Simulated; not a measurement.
# CsHgCl3, PBE: a self-consistent calculation at fixed positions

Program: an electronic-structure code (development build), plane waves with its own PAW datasets. The cell is strained, with displaced atoms. It was generated, and needn't be a real material.

## Input

Lengths are in Å, energies in eV and positions fractional. Keys for the starting density, mixing and convergence are left out.

```yaml
crystal:
  lattice:
    - [5.379932, 0.06781, 0.013058]
    - [0.06781, 5.420016, 0.00582]
    - [0.013058, 0.00582, 5.314606]
  atoms:
    - { symbol: Cs, position: [0.01554, 0.96656, 0.945271] }
    - { symbol: Hg, position: [0.508615, 0.518319, 0.521823] }
    - { symbol: Cl, position: [0.009624, 0.492238, 0.5051] }
    - { symbol: Cl, position: [0.508521, 0.983678, 0.476183] }
    - { symbol: Cl, position: [0.511873, 0.527832, 0.983931] }
kpoints:
  mp_grid: { grid: [4, 4, 4], shift: [0.5, 0.0, 0.5] }
magnetization:
  spin_polarized: false
scf:
  occupations: { method: gaussian, width: 0.1584 }
  lower_state_search: "off"
hamiltonian:
  pseudopotentials: { kind: paw }
  xc: pbe
basis:
  ecutwfc: 420
```

## Result

- Free energy: -22728.4079 eV per cell, -4545.6816 eV per atom (its zero depends on the PAW datasets)
- Energy extrapolated to zero smearing: -22728.4078 eV per cell
- Valence electrons: 50
- k-points at the start of the run: 32
- Spin: not polarised

Electrons near each atom are the smooth valence density's integral over a sphere (radii in Å: Cs 1.40, Hg 1.40, Cl 1.28). The spheres may overlap, only waves up to 11 Å⁻¹ are summed, and the values aren't ionic charges.

| Atom | Electrons |
|---|---|
| Cs 1 | 6.68 |
| Hg 2 | 18.44 |
| Cl 3 | 6.19 |
| Cl 4 | 6.20 |
| Cl 5 | 6.22 |

Long-wave Fourier components of the smooth valence density, as its integral over the cell times exp(-iG·r), in electrons:

| h k l | d, Å | Re | Im |
|---|---|---|---|
| 0 1 0 | 5.419 | -16.5 | 4.54 |
| 1 0 0 | 5.379 | -16.5 | 0.70 |
| 0 0 1 | 5.315 | -16.6 | 4.26 |
| 1 1 0 | 3.866 | 14.1 | -3.31 |
| 0 1 1 | 3.798 | 13.4 | -2.09 |
| 0 1 -1 | 3.790 | 14.4 | 1.59 |
| 1 0 1 | 3.790 | 13.9 | -0.97 |
| 1 0 -1 | 3.771 | 13.8 | -0.63 |
| 1 -1 0 | 3.770 | 14.1 | 1.25 |
| 1 1 1 | 3.134 | 1.73 | 5.37 |
| 1 1 -1 | 3.119 | 1.20 | -1.90 |
| 1 -1 1 | 3.078 | 1.29 | 1.28 |
| 1 -1 -1 | 3.072 | 0.77 | -5.80 |
| 0 2 0 | 2.709 | 21.9 | -1.75 |

This state isn't known to be the ground state.
